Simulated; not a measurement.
# Li3YSbBi, a composed functional: a self-consistent calculation at fixed positions

Program: an electronic-structure code (development build), plane waves with its own PAW datasets. The cell is a crystal's, with a point defect. It was generated, and needn't be a real material.

## Input

Lengths are in Å, energies in eV and positions fractional. Keys for the starting density, mixing and convergence are left out.

```yaml
crystal:
  lattice:
    - [2.299268, 4.027552, 0.003753]
    - [-2.371554, 4.069287, 0.027663]
    - [-0.038212, 0.028987, 7.622156]
  atoms:
    - { symbol: Li, position: [0.292672, 0.327897, 0.642355] }
    - { symbol: Li, position: [0.710349, 0.615829, 0.339431] }
    - { symbol: Li, position: [0.99758, 0.987585, 0.49288] }
    - { symbol: "Y", position: [0.011717, 0.979821, 0.019337] }
    - { symbol: Sb, position: [0.323946, 0.337336, 0.261262] }
    - { symbol: Bi, position: [0.682415, 0.652274, 0.739494] }
kpoints:
  mp_grid: { grid: [3, 3, 1], shift: [0, 0, 0] }
magnetization:
  spin_polarized: false
scf:
  occupations: { method: gaussian, width: 0.018 }
hamiltonian:
  pseudopotentials: { kind: paw }
  xc: { exchange: pbe, correlation: pbe, exx: { coeff: 0.324 } }
basis:
  ecutwfc: 420
```

## Result

The hybrid ran on the mesh above. Its free energy and density were then corrected to a 5×5×3 mesh, by adding the change that a PBE run showed between the two meshes.

- Free energy: -23357.4203 eV per cell, -3892.9034 eV per atom (its zero depends on the PAW datasets)
- Valence electrons: 50
- k-points at the start of the run: 5
- Spin: not polarised

Electrons near each atom are the smooth valence density's integral over a sphere (radii in Å: Li 1.40, Y 1.40, Sb 1.40, Bi 1.40). The spheres may overlap, only waves up to 11 Å⁻¹ are summed, and the values aren't ionic charges.

| Atom | Electrons |
|---|---|
| Li 1 | 2.76 |
| Li 2 | 2.77 |
| Li 3 | 2.46 |
| Y 4 | 8.58 |
| Sb 5 | 13.23 |
| Bi 6 | 12.99 |

Long-wave Fourier components of the smooth valence density, as its integral over the cell times exp(-iG·r), in electrons:

| h k l | d, Å | Re | Im |
|---|---|---|---|
| 0 0 1 | 7.622 | 1.73 | -1.60 |
| 0 1 0 | 4.077 | -5.58 | -0.37 |
| 1 1 0 | 4.048 | -4.81 | 0.56 |
| 1 0 0 | 4.014 | -1.42 | -0.88 |
| 0 0 2 | 3.811 | -13.5 | -1.34 |
| 0 1 1 | 3.614 | -7.65 | 0.73 |
| 1 1 1 | 3.586 | 20.4 | -0.42 |
| 0 1 -1 | 3.576 | 19.9 | 1.50 |
| 1 1 -1 | 3.564 | -7.99 | 0.72 |
| 1 0 -1 | 3.559 | 19.7 | -0.09 |
| 1 0 1 | 3.545 | -9.24 | -0.36 |
| 0 1 2 | 2.802 | 14.8 | 0.28 |
| 1 1 2 | 2.785 | 15.7 | -0.60 |
| 1 0 -2 | 2.771 | 14.5 | 1.23 |

This state isn't known to be the ground state.
